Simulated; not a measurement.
# HfCl5NH3, a composed functional: a self-consistent calculation at fixed positions

Program: an electronic-structure code (development build), plane waves with its own PAW datasets. The system is an isolated atom, molecule or cluster in a periodic box.

## Input

Lengths are in Å, energies in eV and positions fractional. Keys for the starting density, mixing and convergence are left out.

```yaml
crystal:
  lattice:
    - [12.096959, 0.0, 0.0]
    - [0.0, 12.82802, 0.0]
    - [0.0, 0.0, 11.619796]
  atoms:
    - { symbol: Hf, position: [0.502051104, 0.517896926, 0.497412744] }
    - { symbol: Cl, position: [0.702172608, 0.508856936, 0.386555806] }
    - { symbol: Cl, position: [0.403019454, 0.438995726, 0.310057573] }
    - { symbol: Cl, position: [0.297827392, 0.534462916, 0.604712734] }
    - { symbol: Cl, position: [0.605202477, 0.606009611, 0.689942427] }
    - { symbol: Cl, position: [0.474496946, 0.719145588, 0.409505243] }
    - { symbol: "N", position: [0.532331298, 0.340065139, 0.581553633] }
    - { symbol: H, position: [0.501124329, 0.280854412, 0.530232011] }
    - { symbol: H, position: [0.611397044, 0.319725109, 0.591467091] }
    - { symbol: H, position: [0.495047015, 0.329410871, 0.654807233] }
kpoints:
  mp_grid: { grid: [1, 1, 1], shift: [0.0, 0.0, 0.0] }
magnetization:
  spin_polarized: true
scf:
  occupations: { method: fermi_dirac, width: 0.011 }
hamiltonian:
  pseudopotentials: { kind: paw }
  xc: { exchange: { rpbe: 0.46, b88: 0.54 }, correlation: lda }
basis:
  ecutwfc: 420
```

## Result

- Free energy: -21788.4336 eV per cell, -2178.8434 eV per atom (its zero depends on the PAW datasets)
- Energy extrapolated to zero smearing: -21788.4246 eV per cell
- Valence electrons: 69
- k-points at the start of the run: 1
- Spin: collinear
- Total spin moment of the cell: about 1.0 μB

Electrons near each atom are the smooth valence density's integral over a sphere (radii in Å: Hf 1.40, Cl 1.28, N 1.02, H 0.66). The spheres may overlap, only waves up to 11 Å⁻¹ are summed, and the values aren't ionic charges. The spin moments are the program's own, from other spheres that don't overlap.

| Atom | Electrons | Spin moment, μB |
|---|---|---|
| Hf 1 | 23.33 | -0.02 |
| Cl 2 | 6.08 | 0.16 |
| Cl 3 | 6.10 | 0.11 |
| Cl 4 | 6.07 | 0.17 |
| Cl 5 | 6.06 | 0.20 |
| Cl 6 | 6.05 | 0.24 |
| N 7 | 5.53 | 0.00 |
| H 8 | 0.92 | 0.00 |
| H 9 | 0.99 | 0.00 |
| H 10 | 1.05 | 0.00 |

Long-wave Fourier components of the smooth valence density, as its integral over the cell times exp(-iG·r), in electrons:

| h k l | d, Å | Re | Im |
|---|---|---|---|
| 0 1 0 | 12.828 | -55.0 | 6.57 |
| 1 0 0 | 12.097 | -53.7 | 1.03 |
| 0 0 1 | 11.620 | -52.3 | -0.65 |
| 1 1 0 | 8.801 | 40.8 | -5.37 |
| 1 -1 0 | 8.801 | 42.1 | 4.03 |
| 0 1 1 | 8.612 | 41.9 | -4.24 |
| 0 1 -1 | 8.612 | 42.1 | -5.18 |
| 1 0 1 | 8.380 | 41.5 | 0.06 |
| 1 0 -1 | 8.380 | 42.6 | -1.23 |
| 1 1 1 | 7.016 | -36.7 | 3.93 |
| 1 1 -1 | 7.016 | -31.7 | 4.15 |
| 1 -1 1 | 7.016 | -31.4 | -3.34 |
| 1 -1 -1 | 7.016 | -32.0 | -2.59 |
| 0 2 0 | 6.414 | 30.6 | -6.48 |

This state isn't known to be the ground state.
